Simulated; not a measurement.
# BaSb2O8Zr, PBE with spin-orbit coupling: a self-consistent calculation at fixed positions

Program: an electronic-structure code (development build), plane waves with its own PAW datasets. The cell is a known structure type with other elements put in, then strained and with its atoms displaced. It was generated, and needn't be a real material.

## Input

Lengths are in Å, energies in eV and positions fractional. Keys for the starting density, mixing and convergence are left out.

```yaml
crystal:
  lattice:
    - [5.618758, -0.082217, 0.043842]
    - [-2.880581, 4.728019, -0.083268]
    - [0.065718, -0.106186, 8.20032]
  atoms:
    - { symbol: Ba, position: [0.022137, 0.00441, 0.00228] }
    - { symbol: Sb, position: [0.327438, 0.656066, 0.733596] }
    - { symbol: Sb, position: [0.650451, 0.320246, 0.261884] }
    - { symbol: O, position: [0.336226, 0.665966, 0.929019] }
    - { symbol: O, position: [0.673254, 0.347781, 0.073406] }
    - { symbol: Zr, position: [0.993597, 8.3e-05, 0.509408] }
    - { symbol: O, position: [0.173033, 0.354802, 0.652114] }
    - { symbol: O, position: [0.630629, 0.794224, 0.656946] }
    - { symbol: O, position: [0.173958, 0.820049, 0.67218] }
    - { symbol: O, position: [0.336061, 0.168603, 0.32307] }
    - { symbol: O, position: [0.822034, 0.643548, 0.331183] }
    - { symbol: O, position: [0.83206, 0.174164, 0.34611] }
kpoints:
  mp_grid: { grid: [4, 4, 3], shift: [0.5, 0.5, 0.5] }
magnetization:
  noncollinear: true
  spin_orbit: true
scf:
  occupations: { method: fermi_dirac }
hamiltonian:
  pseudopotentials: { kind: paw_fr }
  xc: pbe
basis:
  ecutwfc: 420
```

## Result

- Free energy: -27638.8279 eV per cell, -2303.2357 eV per atom (its zero depends on the PAW datasets)
- Energy extrapolated to zero smearing: -27638.8279 eV per cell
- Valence electrons: 100
- k-points at the start of the run: 24
- Spin: spinor wavefunctions, with every site's spin moment under 0.01 μB

Electrons near each atom are the smooth valence density's integral over a sphere (radii in Å: Ba 1.40, Sb 1.40, O 0.95, Zr 1.40). The spheres may overlap, only waves up to 11 Å⁻¹ are summed, and the values aren't ionic charges.

| Atom | Electrons |
|---|---|
| Ba 1 | 7.24 |
| Sb 2 | 17.95 |
| Sb 3 | 17.46 |
| O 4 | 5.99 |
| O 5 | 6.08 |
| Zr 6 | 10.04 |
| O 7 | 6.21 |
| O 8 | 6.12 |
| O 9 | 6.00 |
| O 10 | 6.09 |
| O 11 | 6.06 |
| O 12 | 5.86 |

Long-wave Fourier components of the smooth valence density, as its integral over the cell times exp(-iG·r), in electrons:

| h k l | d, Å | Re | Im |
|---|---|---|---|
| 0 0 1 | 8.197 | -12.2 | -0.04 |
| 1 -1 0 | 4.881 | 2.27 | -0.19 |
| 1 0 0 | 4.756 | 0.57 | -1.86 |
| 0 1 0 | 4.684 | -0.59 | -0.13 |
| 1 -1 1 | 4.244 | -39.9 | -3.02 |
| 1 -1 -1 | 4.146 | 23.6 | -2.38 |
| 1 0 -1 | 4.114 | -38.9 | -1.75 |
| 1 0 1 | 4.113 | 22.5 | 0.17 |
| 0 1 -1 | 4.113 | 24.3 | 1.58 |
| 0 0 2 | 4.099 | -16.1 | -2.28 |
| 0 1 1 | 4.023 | -39.1 | -1.67 |
| 1 -1 2 | 3.181 | 18.0 | 1.18 |
| 0 1 -2 | 3.125 | 9.22 | -1.24 |
| 1 0 -2 | 3.105 | 19.4 | 1.32 |

This state isn't known to be the ground state.
